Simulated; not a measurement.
# Ca2Cu3S2N2, a composed functional: a self-consistent calculation at fixed positions

Program: an electronic-structure code (development build), plane waves with its own PAW datasets. The cell is a known structure type with other elements put in, then strained and with its atoms displaced. It was generated, and needn't be a real material.

## Input

Lengths are in Å, energies in eV and positions fractional. Keys for the starting density, mixing and convergence are left out.

```yaml
crystal:
  lattice:
    - [0.030886, 3.883012, 0.064997]
    - [3.948208, 0.030886, 0.039396]
    - [1.898004, 1.805917, -9.060733]
  atoms:
    - { symbol: Ca, position: [0.587661, 0.555473, 0.818959] }
    - { symbol: Ca, position: [0.44145, 0.432232, 0.195229] }
    - { symbol: Cu, position: [0.967885, 0.969523, 0.003016] }
    - { symbol: S, position: [0.21487, 0.192149, 0.650277] }
    - { symbol: S, position: [0.825818, 0.827129, 0.343034] }
    - { symbol: Cu, position: [0.152562, 0.770217, 0.522804] }
    - { symbol: Cu, position: [0.6946, 0.24835, 0.502454] }
    - { symbol: "N", position: [0.952345, 0.502779, 0.002362] }
    - { symbol: "N", position: [0.471772, 0.051092, 0.996443] }
kpoints:
  mp_grid: { grid: [5, 5, 2], shift: [0.5, 0.0, 0.0] }
magnetization:
  spin_polarized: false
scf:
  occupations: { method: fermi_dirac }
  lower_state_search: "off"
hamiltonian:
  pseudopotentials: { kind: paw }
  xc: { exchange: { rpbe: 0.15, rpw86: 0.85 }, correlation: pbe }
basis:
  ecutwfc: 420
```

## Result

- Free energy: -26226.4008 eV per cell, -2914.0445 eV per atom (its zero depends on the PAW datasets)
- Energy extrapolated to zero smearing: -26226.3305 eV per cell
- Valence electrons: 99
- k-points at the start of the run: 26
- Spin: not polarised

Electrons near each atom are the smooth valence density's integral over a sphere (radii in Å: Ca 1.40, Cu 1.40, S 1.32, N 1.02). The spheres may overlap, only waves up to 11 Å⁻¹ are summed, and the values aren't ionic charges.

| Atom | Electrons |
|---|---|
| Ca 1 | 8.54 |
| Ca 2 | 8.49 |
| Cu 3 | 19.18 |
| S 4 | 5.58 |
| S 5 | 5.43 |
| Cu 6 | 18.72 |
| Cu 7 | 18.78 |
| N 8 | 4.73 |
| N 9 | 4.69 |

Long-wave Fourier components of the smooth valence density, as its integral over the cell times exp(-iG·r), in electrons:

| h k l | d, Å | Re | Im |
|---|---|---|---|
| 0 0 1 | 9.108 | -7.80 | 2.15 |
| 0 0 2 | 4.554 | 44.5 | -4.98 |
| 0 1 0 | 3.873 | 8.14 | 1.03 |
| 0 1 1 | 3.842 | 5.67 | 2.11 |
| 1 0 0 | 3.822 | 9.61 | 6.41 |
| 1 0 1 | 3.771 | 7.75 | 3.23 |
| 0 1 -1 | 3.340 | 8.11 | 2.40 |
| 1 0 -1 | 3.320 | 4.43 | 1.60 |
| 0 1 2 | 3.280 | 19.1 | 0.05 |
| 1 0 2 | 3.222 | 12.7 | 2.45 |
| 0 0 3 | 3.036 | -11.8 | 7.81 |
| 1 1 1 | 2.789 | -5.46 | -6.57 |
| 1 -1 0 | 2.747 | -0.68 | -18.2 |
| 0 1 -2 | 2.704 | 24.0 | 2.71 |

This state isn't known to be the ground state.
